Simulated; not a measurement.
# Sc6Mg6Ni4, a composed functional: a self-consistent calculation at fixed positions

Program: an electronic-structure code (development build), plane waves with its own PAW datasets. The cell is a known structure type with other elements put in, then strained and with its atoms displaced. It was generated, and needn't be a real material.

## Input

Lengths are in Å, energies in eV and positions fractional. Keys for the starting density, mixing and convergence are left out.

```yaml
crystal:
  lattice:
    - [3.998812, -0.018238, -0.013338]
    - [2.021597, -5.096916, -0.168826]
    - [0.043925, -0.438902, -13.136649]
  atoms:
    - { symbol: Sc, position: [0.377009, 0.273162, 0.748831] }
    - { symbol: Sc, position: [0.662806, 0.718756, 0.246814] }
    - { symbol: Mg, position: [0.373346, 0.231369, 0.959935] }
    - { symbol: Mg, position: [0.619524, 0.756665, 0.465133] }
    - { symbol: Mg, position: [0.61793, 0.763105, 0.038145] }
    - { symbol: Mg, position: [0.359641, 0.245035, 0.535715] }
    - { symbol: Sc, position: [0.098992, 0.831388, 0.8857] }
    - { symbol: Sc, position: [0.918583, 0.182534, 0.385976] }
    - { symbol: Sc, position: [0.919059, 0.167347, 0.113589] }
    - { symbol: Sc, position: [0.084557, 0.843289, 0.61656] }
    - { symbol: Ni, position: [0.235179, 0.578261, 0.405688] }
    - { symbol: Ni, position: [0.801223, 0.420323, 0.902171] }
    - { symbol: Ni, position: [0.770968, 0.426822, 0.600096] }
    - { symbol: Ni, position: [0.200145, 0.591865, 0.091577] }
    - { symbol: Mg, position: [0.66571, 0.683701, 0.752303] }
    - { symbol: Mg, position: [0.336933, 0.332846, 0.250006] }
kpoints:
  mp_grid: { grid: [5, 4, 2], shift: [0.0, 0.0, 0.0] }
magnetization:
  spin_polarized: false
scf:
  occupations: { method: fermi_dirac }
  lower_state_search: "off"
hamiltonian:
  pseudopotentials: { kind: paw }
  xc: { exchange: r2scan, correlation: pbesol }
basis:
  ecutwfc: 500
```

## Result

- Free energy: -47829.6167 eV per cell, -2989.3510 eV per atom (its zero depends on the PAW datasets)
- Energy extrapolated to zero smearing: -47829.4123 eV per cell
- Valence electrons: 198
- k-points at the start of the run: 22
- Spin: not polarised

Electrons near each atom are the smooth valence density's integral over a sphere (radii in Å: Sc 1.40, Mg 1.40, Ni 1.38). The spheres may overlap, only waves up to 11 Å⁻¹ are summed, and the values aren't ionic charges.

| Atom | Electrons |
|---|---|
| Sc 1 | 9.49 |
| Sc 2 | 9.50 |
| Mg 3 | 9.52 |
| Mg 4 | 9.51 |
| Mg 5 | 9.59 |
| Mg 6 | 9.51 |
| Sc 7 | 9.53 |
| Sc 8 | 9.53 |
| Sc 9 | 9.49 |
| Sc 10 | 9.52 |
| Ni 11 | 17.81 |
| Ni 12 | 17.82 |
| Ni 13 | 17.79 |
| Ni 14 | 17.83 |
| Mg 15 | 9.48 |
| Mg 16 | 9.44 |

Long-wave Fourier components of the smooth valence density, as its integral over the cell times exp(-iG·r), in electrons:

| h k l | d, Å | Re | Im |
|---|---|---|---|
| 0 0 1 | 13.116 | 0.60 | 1.44 |
| 0 0 2 | 6.558 | 24.3 | -0.10 |
| 0 1 0 | 5.079 | -48.2 | 1.23 |
| 0 1 1 | 4.844 | 9.20 | 2.30 |
| 0 1 -1 | 4.636 | -5.68 | 0.74 |
| 0 0 3 | 4.372 | 0.33 | -0.81 |
| 0 1 2 | 4.149 | -3.05 | -0.33 |
| 0 1 -2 | 3.895 | -7.28 | 2.48 |
| 1 1 0 | 3.732 | 1.14 | -2.29 |
| 1 0 0 | 3.710 | -0.99 | -0.75 |
| 1 1 1 | 3.618 | 17.1 | 0.15 |
| 1 0 -1 | 3.587 | 23.9 | 1.03 |
| 1 1 -1 | 3.562 | -23.3 | 0.66 |
| 1 0 1 | 3.553 | -15.5 | -0.59 |

This state isn't known to be the ground state.
